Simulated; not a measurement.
# Ir3ScB, HSE06: a self-consistent calculation at fixed positions

Program: an electronic-structure code (development build), plane waves with its own PAW datasets. The cell is strained, with displaced atoms. It was generated, and needn't be a real material.

## Input

Lengths are in Å, energies in eV and positions fractional. Keys for the starting density, mixing and convergence are left out.

```yaml
crystal:
  lattice:
    - [3.873734, -0.041776, 0.030573]
    - [-0.041776, 4.081306, -0.027941]
    - [0.030573, -0.027941, 3.959389]
  atoms:
    - { symbol: Ir, position: [0.015377, 0.495847, 0.507497], spin: 1.0 }
    - { symbol: Ir, position: [0.508326, 0.973558, 0.474495], spin: 1.0 }
    - { symbol: Ir, position: [0.502195, 0.489648, 0.988887], spin: 1.0 }
    - { symbol: Sc, position: [0.00323, 0.007051, 0.016006], spin: 0.0 }
    - { symbol: B, position: [0.497916, 0.49498, 0.491992], spin: 0.0 }
kpoints:
  mp_grid: { grid: [3, 3, 3], shift: [0, 0, 0] }
magnetization:
  spin_polarized: true
scf:
  occupations: { method: fermi_dirac }
hamiltonian:
  pseudopotentials: { kind: paw }
  xc: hse06
basis:
  ecutwfc: 420
```

## Result

The hybrid ran on the mesh above. Its free energy and density were then corrected to a 5×5×5 mesh, by adding the change that a PBE run showed between the two meshes.

- Free energy: -38105.7291 eV per cell, -7621.1458 eV per atom (its zero depends on the PAW datasets)
- Valence electrons: 65
- k-points at the start of the run: 14
- Spin: collinear
- Total spin moment of the cell: about 0.1 μB

Electrons near each atom are the smooth valence density's integral over a sphere (radii in Å: Ir 1.40, Sc 1.40, B 1.15). The spheres may overlap, only waves up to 11 Å⁻¹ are summed, and the values aren't ionic charges. The spin moments are the program's own, from other spheres that don't overlap.

| Atom | Electrons | Spin moment, μB |
|---|---|---|
| Ir 1 | 16.71 | 0.01 |
| Ir 2 | 16.53 | 0.02 |
| Ir 3 | 16.61 | 0.02 |
| Sc 4 | 9.86 | 0.00 |
| B 5 | 4.57 | 0.00 |

Long-wave Fourier components of the smooth valence density, as its integral over the cell times exp(-iG·r), in electrons:

| h k l | d, Å | Re | Im |
|---|---|---|---|
| 0 1 0 | 4.080 | -6.82 | 0.53 |
| 0 0 1 | 3.959 | -6.41 | -1.42 |
| 1 0 0 | 3.873 | -6.46 | -0.57 |
| 0 1 -1 | 2.861 | -2.26 | 1.00 |
| 1 -1 0 | 2.839 | -1.94 | 2.63 |
| 0 1 1 | 2.822 | -1.67 | -5.28 |
| 1 0 1 | 2.790 | -2.16 | 1.18 |
| 1 1 0 | 2.780 | -2.11 | -0.25 |
| 1 0 -1 | 2.747 | -2.32 | -0.25 |
| 1 -1 1 | 2.330 | 25.7 | -2.17 |
| 1 -1 -1 | 2.284 | 24.5 | -3.61 |
| 1 1 1 | 2.277 | 24.6 | 1.09 |
| 1 1 -1 | 2.273 | 25.0 | -0.45 |
| 0 2 0 | 2.040 | 22.0 | 2.68 |

This state isn't known to be the ground state.
